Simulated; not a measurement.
# K4H4F8, a composed functional: a self-consistent calculation at fixed positions

Program: an electronic-structure code (development build), plane waves with its own PAW datasets. The cell is a slab in vacuum. It was generated, and needn't be a real material.

## Input

Lengths are in Å, energies in eV and positions fractional. Keys for the starting density, mixing and convergence are left out.

```yaml
crystal:
  lattice:
    - [5.350406, 0.0, 0.0]
    - [-2.261628, -4.826004, 0.0]
    - [0.0, 0.0, 16.631345]
  atoms:
    - { symbol: K, position: [0.332374, 0.695716, 0.193951] }
    - { symbol: K, position: [0.780178, 0.296634, 0.453624] }
    - { symbol: K, position: [0.607683, 0.404906, 0.063609] }
    - { symbol: K, position: [0.059378, 0.000415, 0.325003] }
    - { symbol: H, position: [0.110327, 0.899595, 0.06539] }
    - { symbol: H, position: [0.554214, 0.505627, 0.324757] }
    - { symbol: H, position: [0.829919, 0.194967, 0.194124] }
    - { symbol: H, position: [0.267676, 0.791611, 0.453868] }
    - { symbol: F, position: [0.311307, 0.982802, 0.102724] }
    - { symbol: F, position: [0.756049, 0.579379, 0.361383] }
    - { symbol: F, position: [0.760499, 0.000786, 0.231882] }
    - { symbol: F, position: [0.201647, 0.598729, 0.490105] }
    - { symbol: F, position: [0.912037, 0.813338, 0.028093] }
    - { symbol: F, position: [0.358324, 0.413976, 0.288676] }
    - { symbol: F, position: [0.910329, 0.399279, 0.157552] }
    - { symbol: F, position: [0.354799, 0.991598, 0.417817] }
kpoints:
  mp_grid: { grid: [4, 4, 1], shift: [0.0, 0.5, 0.0] }
magnetization:
  spin_polarized: false
scf:
  occupations: { method: fermi_dirac }
  lower_state_search: "off"
hamiltonian:
  pseudopotentials: { kind: paw }
  xc: { exchange: slater, correlation: lda }
basis:
  ecutwfc: 420
```

## Result

- Free energy: -12407.7736 eV per cell, -775.4858 eV per atom (its zero depends on the PAW datasets)
- Energy extrapolated to zero smearing: -12407.7736 eV per cell
- Valence electrons: 96
- k-points at the start of the run: 8
- Spin: not polarised

Electrons near each atom are the smooth valence density's integral over a sphere (radii in Å: K 1.40, H 0.66, F 0.96). The spheres may overlap, only waves up to 11 Å⁻¹ are summed, and the values aren't ionic charges.

| Atom | Electrons |
|---|---|
| K 1 | 8.15 |
| K 2 | 8.06 |
| K 3 | 8.06 |
| K 4 | 8.17 |
| H 5 | 0.88 |
| H 6 | 0.91 |
| H 7 | 0.90 |
| H 8 | 0.96 |
| F 9 | 6.79 |
| F 10 | 6.79 |
| F 11 | 6.79 |
| F 12 | 6.77 |
| F 13 | 6.76 |
| F 14 | 6.80 |
| F 15 | 6.78 |
| F 16 | 6.80 |

Long-wave Fourier components of the smooth valence density, as its integral over the cell times exp(-iG·r), in electrons:

| h k l | d, Å | Re | Im |
|---|---|---|---|
| 0 0 1 | 16.631 | -3.57 | -58.5 |
| 0 0 2 | 8.316 | 3.64 | -0.16 |
| 0 0 3 | 5.544 | -3.25 | -19.2 |
| 1 0 0 | 4.845 | 2.28 | -0.36 |
| 0 1 0 | 4.826 | -2.63 | 3.30 |
| 1 0 1 | 4.652 | -0.55 | 6.36 |
| 1 0 -1 | 4.652 | 0.08 | 5.54 |
| 0 1 1 | 4.635 | 3.95 | 2.95 |
| 0 1 -1 | 4.635 | 3.64 | 4.12 |
| 1 -1 0 | 4.506 | -7.37 | -11.9 |
| 1 -1 1 | 4.350 | 6.96 | -6.32 |
| 1 -1 -1 | 4.350 | 10.6 | -6.14 |
| 1 0 2 | 4.186 | 1.10 | 1.98 |
| 1 0 -2 | 4.186 | 3.01 | 0.25 |

This state isn't known to be the ground state.
